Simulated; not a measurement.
# Ba2FeMoO6, PBE: a self-consistent calculation at fixed positions

Program: an electronic-structure code (development build), plane waves with its own PAW datasets. The cell matches entry 1533033 of the Crystallography Open Database, at 0.970 times its volume per atom.

## Input

Lengths are in Å, energies in eV and positions fractional. Keys for the starting density, mixing and convergence are left out.

```yaml
crystal:
  lattice:
    - [0.0, 3.994139, 3.994139]
    - [3.994139, 0.0, 3.994139]
    - [3.994139, 3.994139, 0.0]
  atoms:
    - { symbol: Ba, position: [0.25, 0.25, 0.25] }
    - { symbol: Ba, position: [0.75, 0.75, 0.75] }
    - { symbol: Fe, position: [0.5, 0.5, 0.5] }
    - { symbol: Mo, position: [0.0, 0.0, 0.0] }
    - { symbol: O, position: [0.7568, 0.2432, 0.2432] }
    - { symbol: O, position: [0.2432, 0.7568, 0.2432] }
    - { symbol: O, position: [0.2432, 0.7568, 0.7568] }
    - { symbol: O, position: [0.7568, 0.2432, 0.7568] }
    - { symbol: O, position: [0.2432, 0.2432, 0.7568] }
    - { symbol: O, position: [0.7568, 0.7568, 0.2432] }
kpoints:
  mp_grid: { grid: [4, 4, 4], shift: [0.0, 0.0, 0.0] }
magnetization:
  spin_polarized: false
scf:
  occupations: { method: fermi_dirac }
  lower_state_search: "off"
hamiltonian:
  pseudopotentials: { kind: paw }
  xc: pbe
basis:
  ecutwfc: 420
```

## Result

- Free energy: -24747.4135 eV per cell, -2474.7413 eV per atom (its zero depends on the PAW datasets)
- Energy extrapolated to zero smearing: -24747.3849 eV per cell
- Valence electrons: 86
- k-points at the start of the run: 8
- Spin: not polarised

Electrons near each atom are the smooth valence density's integral over a sphere (radii in Å: Ba 1.40, Fe 1.40, Mo 1.40, O 0.95). The spheres may overlap, only waves up to 11 Å⁻¹ are summed, and the values aren't ionic charges.

| Atom | Electrons |
|---|---|
| Ba 1 | 7.44 |
| Ba 2 | 7.44 |
| Fe 3 | 15.92 |
| Mo 4 | 13.61 |
| O 5 | 5.71 |
| O 6 | 5.71 |
| O 7 | 5.71 |
| O 8 | 5.71 |
| O 9 | 5.71 |
| O 10 | 5.71 |

Long-wave Fourier components of the smooth valence density, as its integral over the cell times exp(-iG·r), in electrons:

| h k l | d, Å | Re | Im |
|---|---|---|---|
| 0 1 0 | 4.612 | -1.81 | 0.00 |
| 1 0 0 | 4.612 | -1.81 | 0.00 |
| 0 0 1 | 4.612 | -1.81 | 0.00 |
| 1 1 1 | 4.612 | -1.81 | 0.00 |
| 1 1 0 | 3.994 | 22.2 | 0.00 |
| 0 1 1 | 3.994 | 22.2 | 0.00 |
| 1 0 1 | 3.994 | 22.2 | 0.00 |
| 1 -1 0 | 2.824 | 15.5 | 0.00 |
| 0 1 -1 | 2.824 | 15.5 | 0.00 |
| 1 0 -1 | 2.824 | 15.5 | 0.00 |
| 1 2 1 | 2.824 | 15.5 | 0.00 |
| 2 1 1 | 2.824 | 15.5 | 0.00 |
| 1 1 2 | 2.824 | 15.5 | 0.00 |
| 0 2 1 | 2.409 | -4.39 | 0.00 |

This state isn't known to be the ground state.
